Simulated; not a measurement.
# Ag2Re2N2H6, PBE: a self-consistent calculation at fixed positions

Program: an electronic-structure code (development build), plane waves with its own PAW datasets. The cell is a known structure type with other elements put in, at an estimated volume. It was generated, and needn't be a real material.

## Input

Lengths are in Å, energies in eV and positions fractional. Keys for the starting density, mixing and convergence are left out.

```yaml
crystal:
  lattice:
    - [3.872154, 0.0, 0.0]
    - [0.0, 5.423472, 0.0]
    - [-0.820179, 0.0, 6.185667]
  atoms:
    - { symbol: Ag, position: [0.66743, 0.25, 0.03322] }
    - { symbol: Ag, position: [0.33257, 0.75, 0.96678] }
    - { symbol: Re, position: [0.0431, 0.25, 0.76817] }
    - { symbol: Re, position: [0.9569, 0.75, 0.23183] }
    - { symbol: "N", position: [0.4612, 0.25, 0.315] }
    - { symbol: "N", position: [0.5388, 0.75, 0.685] }
    - { symbol: H, position: [0.633923, 0.25, 0.436314] }
    - { symbol: H, position: [0.366077, 0.75, 0.563686] }
    - { symbol: H, position: [0.335108, 0.398626, 0.313801] }
    - { symbol: H, position: [0.664892, 0.898626, 0.686199] }
    - { symbol: H, position: [0.664892, 0.601374, 0.686199] }
    - { symbol: H, position: [0.335108, 0.101374, 0.313801] }
kpoints:
  mp_grid: { grid: [5, 4, 3], shift: [0.0, 0.5, 0.0] }
magnetization:
  spin_polarized: false
scf:
  occupations: { method: fermi_dirac }
  lower_state_search: "off"
hamiltonian:
  pseudopotentials: { kind: paw }
  xc: pbe
basis:
  ecutwfc: 420
```

## Result

- Free energy: -37765.7071 eV per cell, -3147.1423 eV per atom (its zero depends on the PAW datasets)
- Energy extrapolated to zero smearing: -37765.4944 eV per cell
- Valence electrons: 84
- k-points at the start of the run: 16
- Spin: not polarised

Electrons near each atom are the smooth valence density's integral over a sphere (radii in Å: Ag 1.40, Re 1.40, N 1.02, H 0.66). The spheres may overlap, only waves up to 11 Å⁻¹ are summed, and the values aren't ionic charges.

| Atom | Electrons |
|---|---|
| Ag 1 | 18.46 |
| Ag 2 | 18.46 |
| Re 3 | 13.38 |
| Re 4 | 13.38 |
| N 5 | 5.77 |
| N 6 | 5.77 |
| H 7 | 1.13 |
| H 8 | 1.13 |
| H 9 | 1.12 |
| H 10 | 1.12 |
| H 11 | 1.12 |
| H 12 | 1.12 |

Long-wave Fourier components of the smooth valence density, as its integral over the cell times exp(-iG·r), in electrons:

| h k l | d, Å | Re | Im |
|---|---|---|---|
| 0 0 1 | 6.186 | 29.9 | 0.00 |
| 0 1 1 | 4.078 | 5.24 | 0.00 |
| 0 1 -1 | 4.078 | -5.24 | 0.00 |
| 1 0 0 | 3.839 | -4.78 | 0.00 |
| 1 0 -1 | 3.473 | -13.6 | 0.00 |
| 1 1 0 | 3.133 | 16.0 | 0.00 |
| 1 -1 0 | 3.133 | -16.0 | 0.00 |
| 0 0 2 | 3.093 | 1.49 | 0.00 |
| 1 0 1 | 3.085 | -0.73 | 0.00 |
| 1 1 -1 | 2.924 | -3.99 | 0.00 |
| 1 -1 -1 | 2.924 | 3.99 | 0.00 |
| 0 2 0 | 2.712 | -44.6 | 0.00 |
| 0 1 2 | 2.687 | 0.58 | 0.00 |
| 0 1 -2 | 2.687 | -0.58 | 0.00 |

This state isn't known to be the ground state.
